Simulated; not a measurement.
# Tl2CaS2, r2SCAN: a self-consistent calculation at fixed positions

Program: an electronic-structure code (development build), plane waves with its own PAW datasets. The cell is a known structure type with other elements put in, then strained and with its atoms displaced. It was generated, and needn't be a real material.

## Input

Lengths are in Å, energies in eV and positions fractional. Keys for the starting density, mixing and convergence are left out.

```yaml
crystal:
  lattice:
    - [2.134584, 3.798666, 0.006537]
    - [-2.24153, 3.860412, -0.021533]
    - [0.046471, -0.014334, 7.212995]
  atoms:
    - { symbol: Tl, position: [0.325008, 0.347956, 0.383163] }
    - { symbol: Tl, position: [0.72622, 0.646718, 0.6291] }
    - { symbol: Ca, position: [0.040483, 0.016325, 0.032118] }
    - { symbol: S, position: [0.396773, 0.269349, 0.769242] }
    - { symbol: S, position: [0.611369, 0.645506, 0.270528] }
kpoints:
  mp_grid: { grid: [5, 5, 3], shift: [0.0, 0.0, 0.5] }
magnetization:
  spin_polarized: false
scf:
  occupations: { method: gaussian, width: 0.024 }
  lower_state_search: "off"
hamiltonian:
  pseudopotentials: { kind: paw }
  xc: r2scan
basis:
  ecutwfc: 500
```

## Result

- Free energy: -26552.2782 eV per cell, -5310.4556 eV per atom (its zero depends on the PAW datasets)
- Energy extrapolated to zero smearing: -26552.2782 eV per cell
- Valence electrons: 48
- k-points at the start of the run: 38
- Spin: not polarised

Electrons near each atom are the smooth valence density's integral over a sphere (radii in Å: Tl 1.40, Ca 1.40, S 1.32). The spheres may overlap, only waves up to 11 Å⁻¹ are summed, and the values aren't ionic charges.

| Atom | Electrons |
|---|---|
| Tl 1 | 11.53 |
| Tl 2 | 11.47 |
| Ca 3 | 8.33 |
| S 4 | 5.38 |
| S 5 | 5.53 |

Long-wave Fourier components of the smooth valence density, as its integral over the cell times exp(-iG·r), in electrons:

| h k l | d, Å | Re | Im |
|---|---|---|---|
| 0 0 1 | 7.213 | -7.92 | -1.07 |
| 0 1 0 | 3.845 | -6.38 | -1.67 |
| 1 1 0 | 3.828 | -5.91 | -1.47 |
| 1 0 0 | 3.753 | -4.52 | -0.69 |
| 0 0 2 | 3.606 | -0.52 | -0.81 |
| 0 1 -1 | 3.412 | 16.0 | -0.81 |
| 1 1 -1 | 3.387 | 9.72 | 1.56 |
| 1 1 1 | 3.376 | 14.2 | -6.69 |
| 0 1 1 | 3.375 | 9.56 | -0.92 |
| 1 0 1 | 3.342 | 2.47 | -1.86 |
| 1 0 -1 | 3.317 | 15.5 | -2.36 |
| 0 1 -2 | 2.648 | -3.74 | 1.26 |
| 1 1 -2 | 2.630 | 15.4 | 0.21 |
| 1 1 2 | 2.620 | -4.88 | -1.33 |

This state isn't known to be the ground state.
